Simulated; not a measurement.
# ScNi, r2SCAN0: a self-consistent calculation at fixed positions

Program: an electronic-structure code (development build), plane waves with its own PAW datasets. The cell is a known structure type with other elements put in, then strained and with its atoms displaced. It was generated, and needn't be a real material.

## Input

Lengths are in Å, energies in eV and positions fractional. Keys for the starting density, mixing and convergence are left out.

```yaml
crystal:
  lattice:
    - [3.10985, -0.007006, 0.011102]
    - [-0.007006, 3.12522, -0.065187]
    - [0.011102, -0.065187, 3.046867]
  atoms:
    - { symbol: Sc, position: [0.506606, 0.495477, 0.451222] }
    - { symbol: Ni, position: [0.999995, 0.060327, 0.969661] }
kpoints:
  mp_grid: { grid: [4, 4, 4], shift: [0, 0, 0] }
magnetization:
  spin_polarized: false
scf:
  occupations: { method: fermi_dirac }
hamiltonian:
  pseudopotentials: { kind: paw }
  xc: r2scan0
basis:
  ecutwfc: 500
```

## Result

The hybrid ran on the mesh above. Its free energy and density were then corrected to a 6×6×6 mesh, by adding the change that an r2SCAN run showed between the two meshes.

- Free energy: -7982.7642 eV per cell, -3991.3821 eV per atom (its zero depends on the PAW datasets)
- Valence electrons: 29
- k-points at the start of the run: 36
- Spin: not polarised

Electrons near each atom are the smooth valence density's integral over a sphere (radii in Å: Sc 1.40, Ni 1.38). The spheres may overlap, only waves up to 11 Å⁻¹ are summed, and the values aren't ionic charges.

| Atom | Electrons |
|---|---|
| Sc 1 | 9.68 |
| Ni 2 | 17.90 |

Long-wave Fourier components of the smooth valence density, as the integral over the cell of the density times exp(-iG·r), in electrons:

| h k l | d, Å | Re | Im |
|---|---|---|---|
| 0 1 0 | 3.123 | 6.51 | -5.39 |
| 1 0 0 | 3.110 | 7.52 | 0.27 |
| 0 0 1 | 3.045 | 7.56 | 0.70 |
| 0 1 -1 | 2.228 | 14.1 | -7.44 |
| 1 -1 0 | 2.208 | 15.1 | 3.89 |
| 1 1 0 | 2.199 | 15.0 | -4.25 |
| 1 0 1 | 2.183 | 15.4 | 3.31 |
| 1 0 -1 | 2.168 | 15.2 | -3.65 |
| 0 1 1 | 2.136 | 15.0 | -0.65 |
| 1 -1 1 | 1.818 | 4.64 | 4.34 |
| 1 1 -1 | 1.804 | 4.70 | -4.04 |
| 1 1 1 | 1.762 | 5.93 | -2.71 |
| 1 -1 -1 | 1.759 | 6.02 | 2.96 |
| 0 2 0 | 1.562 | 8.57 | -5.54 |

This state isn't known to be the ground state. Spin polarisation was switched off, and a magnetic state may lie much lower.
